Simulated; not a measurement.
# ClPt, PBE: a self-consistent calculation at fixed positions

Program: an electronic-structure code (development build), plane waves with its own PAW datasets. The cell is a known structure type with other elements put in, at an estimated volume. It was generated, and needn't be a real material.

## Input

Lengths are in Å, energies in eV and positions fractional. Keys for the starting density, mixing and convergence are left out.

```yaml
crystal:
  lattice:
    - [3.398643, 0.0, 0.0]
    - [0.0, 3.398643, 0.0]
    - [0.0, 0.0, 3.398643]
  atoms:
    - { symbol: Cl, position: [0.5, 0.5, 0.5] }
    - { symbol: Pt, position: [0.0, 0.0, 0.0] }
kpoints:
  mp_grid: { grid: [5, 5, 5], shift: [0.0, 0.0, 0.0] }
magnetization:
  spin_polarized: false
scf:
  occupations: { method: fermi_dirac }
  lower_state_search: "off"
hamiltonian:
  pseudopotentials: { kind: paw }
  xc: pbe
basis:
  ecutwfc: 420
```

## Result

- Free energy: -13600.6450 eV per cell, -6800.3225 eV per atom (its zero depends on the PAW datasets)
- Energy extrapolated to zero smearing: -13600.5946 eV per cell
- Valence electrons: 25
- k-points at the start of the run: 10
- Spin: not polarised

Electrons near each atom are the smooth valence density's integral over a sphere (radii in Å: Cl 1.28, Pt 1.40). The spheres may overlap, only waves up to 11 Å⁻¹ are summed, and the values aren't ionic charges.

| Atom | Electrons |
|---|---|
| Cl 1 | 6.05 |
| Pt 2 | 16.50 |

Long-wave Fourier components of the smooth valence density, as its integral over the cell times exp(-iG·r), in electrons:

| h k l | d, Å | Re | Im |
|---|---|---|---|
| 0 0 1 | 3.399 | 8.00 | 0.00 |
| 0 1 0 | 3.399 | 8.00 | 0.00 |
| 1 0 0 | 3.399 | 8.00 | 0.00 |
| 0 1 1 | 2.403 | 10.8 | 0.00 |
| 0 1 -1 | 2.403 | 10.8 | 0.00 |
| 1 0 1 | 2.403 | 10.8 | 0.00 |
| 1 0 -1 | 2.403 | 10.8 | 0.00 |
| 1 1 0 | 2.403 | 10.8 | 0.00 |
| 1 -1 0 | 2.403 | 10.8 | 0.00 |
| 1 1 1 | 1.962 | 4.97 | 0.00 |
| 1 1 -1 | 1.962 | 4.97 | 0.00 |
| 1 -1 1 | 1.962 | 4.97 | 0.00 |
| 1 -1 -1 | 1.962 | 4.97 | 0.00 |
| 0 0 2 | 1.699 | 5.34 | 0.00 |

This state isn't known to be the ground state.
